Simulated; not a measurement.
# N4S4Sr2C4Cd6Sb6Ca3, r2SCAN: a self-consistent calculation at fixed positions

Program: an electronic-structure code (development build), plane waves with its own PAW datasets. The cell is a stack of two films. It was generated, and needn't be a real material.

## Input

Lengths are in Å, energies in eV and positions fractional. Keys for the starting density, mixing and convergence are left out.

```yaml
crystal:
  lattice:
    - [7.946655, 0.03703, 0.01564]
    - [0.080642, 5.231332, -0.070033]
    - [0.034099, -0.228149, 16.635134]
  atoms:
    - { symbol: "N", position: [0.052793, 0.171155, 0.217521] }
    - { symbol: "N", position: [0.652853, 0.314573, 0.257801] }
    - { symbol: "N", position: [0.176518, 0.544377, 0.09838] }
    - { symbol: "N", position: [0.553514, 0.398558, 0.05069] }
    - { symbol: S, position: [0.935765, 0.741906, 0.285919] }
    - { symbol: S, position: [0.770087, 0.925423, 0.064504] }
    - { symbol: S, position: [0.26798, 0.969779, 0.016843] }
    - { symbol: S, position: [0.412787, 0.791941, 0.247393] }
    - { symbol: Sr, position: [0.869389, 0.411865, 0.112471] }
    - { symbol: Sr, position: [0.359436, 0.289321, 0.188354] }
    - { symbol: C, position: [0.003653, 0.954264, 0.242537] }
    - { symbol: C, position: [0.712933, 0.289529, 0.342978] }
    - { symbol: C, position: [0.204913, 0.758594, 0.064846] }
    - { symbol: C, position: [0.513415, 0.824238, 0.347598] }
    - { symbol: Cd, position: [0.359137, 0.145, 0.418872] }
    - { symbol: Cd, position: [0.34745, 0.649386, 0.619371] }
    - { symbol: Cd, position: [0.329025, 0.13995, 0.814597] }
    - { symbol: Cd, position: [0.079794, 0.68033, 0.485757] }
    - { symbol: Cd, position: [0.087231, 0.170107, 0.679107] }
    - { symbol: Cd, position: [0.079324, 0.642448, 0.879819] }
    - { symbol: Sb, position: [0.925453, 0.179793, 0.422434] }
    - { symbol: Sb, position: [0.941606, 0.648628, 0.608597] }
    - { symbol: Sb, position: [0.963778, 0.164197, 0.821928] }
    - { symbol: Sb, position: [0.468325, 0.666844, 0.49113] }
    - { symbol: Sb, position: [0.472069, 0.132214, 0.681318] }
    - { symbol: Sb, position: [0.471738, 0.640354, 0.878978] }
    - { symbol: Ca, position: [0.694281, 0.153198, 0.548427] }
    - { symbol: Ca, position: [0.707447, 0.672594, 0.756318] }
    - { symbol: Ca, position: [0.690839, 0.172456, 0.940284] }
kpoints:
  mp_grid: { grid: [3, 4, 1], shift: [0.5, 0.0, 0.0] }
magnetization:
  spin_polarized: false
scf:
  occupations: { method: cold, width: 0.2892 }
  lower_state_search: "off"
hamiltonian:
  pseudopotentials: { kind: paw }
  xc: r2scan
basis:
  ecutwfc: 500
```

## Result

- Free energy: -107340.2427 eV per cell, -3701.3877 eV per atom (its zero depends on the PAW datasets)
- Energy extrapolated to zero smearing: -107340.2491 eV per cell
- Valence electrons: 320
- k-points at the start of the run: 7
- Spin: not polarised

Electrons near each atom are the smooth valence density's integral over a sphere (radii in Å: N 1.02, S 1.32, Sr 1.40, C 1.06, Cd 1.40, Sb 1.40, Ca 1.40). The spheres may overlap, only waves up to 11 Å⁻¹ are summed, and the values aren't ionic charges.

| Atom | Electrons |
|---|---|
| N 1 | 5.14 |
| N 2 | 4.65 |
| N 3 | 5.14 |
| N 4 | 4.34 |
| S 5 | 6.02 |
| S 6 | 5.26 |
| S 7 | 5.98 |
| S 8 | 5.38 |
| Sr 9 | 8.06 |
| Sr 10 | 8.08 |
| C 11 | 4.81 |
| C 12 | 3.56 |
| C 13 | 4.75 |
| C 14 | 3.34 |
| Cd 15 | 18.65 |
| Cd 16 | 18.93 |
| Cd 17 | 18.84 |
| Cd 18 | 18.89 |
| Cd 19 | 18.76 |
| Cd 20 | 18.60 |
| Sb 21 | 13.14 |
| Sb 22 | 13.35 |
| Sb 23 | 13.29 |
| Sb 24 | 13.30 |
| Sb 25 | 13.33 |
| Sb 26 | 13.14 |
| Ca 27 | 8.51 |
| Ca 28 | 8.44 |
| Ca 29 | 8.57 |

Long-wave Fourier components of the smooth valence density, as its integral over the cell times exp(-iG·r), in electrons:

| h k l | d, Å | Re | Im |
|---|---|---|---|
| 0 0 1 | 16.631 | -35.6 | 49.9 |
| 0 0 2 | 8.315 | 4.85 | 10.9 |
| 1 0 0 | 7.945 | 6.86 | -42.9 |
| 1 0 1 | 7.182 | 20.9 | 14.0 |
| 1 0 -1 | 7.157 | -19.0 | 9.03 |
| 1 0 2 | 5.757 | 0.20 | 0.60 |
| 1 0 -2 | 5.732 | -2.94 | 6.18 |
| 0 0 3 | 5.543 | -31.4 | -1.88 |
| 0 1 0 | 5.229 | 2.73 | -10.6 |
| 0 1 -1 | 5.028 | 0.19 | -9.11 |
| 0 1 1 | 4.950 | -10.6 | -6.93 |
| 1 0 3 | 4.556 | -16.4 | 14.3 |
| 1 0 -3 | 4.537 | -7.95 | 15.0 |
| 0 1 -2 | 4.482 | -29.5 | 17.3 |

This state isn't known to be the ground state.
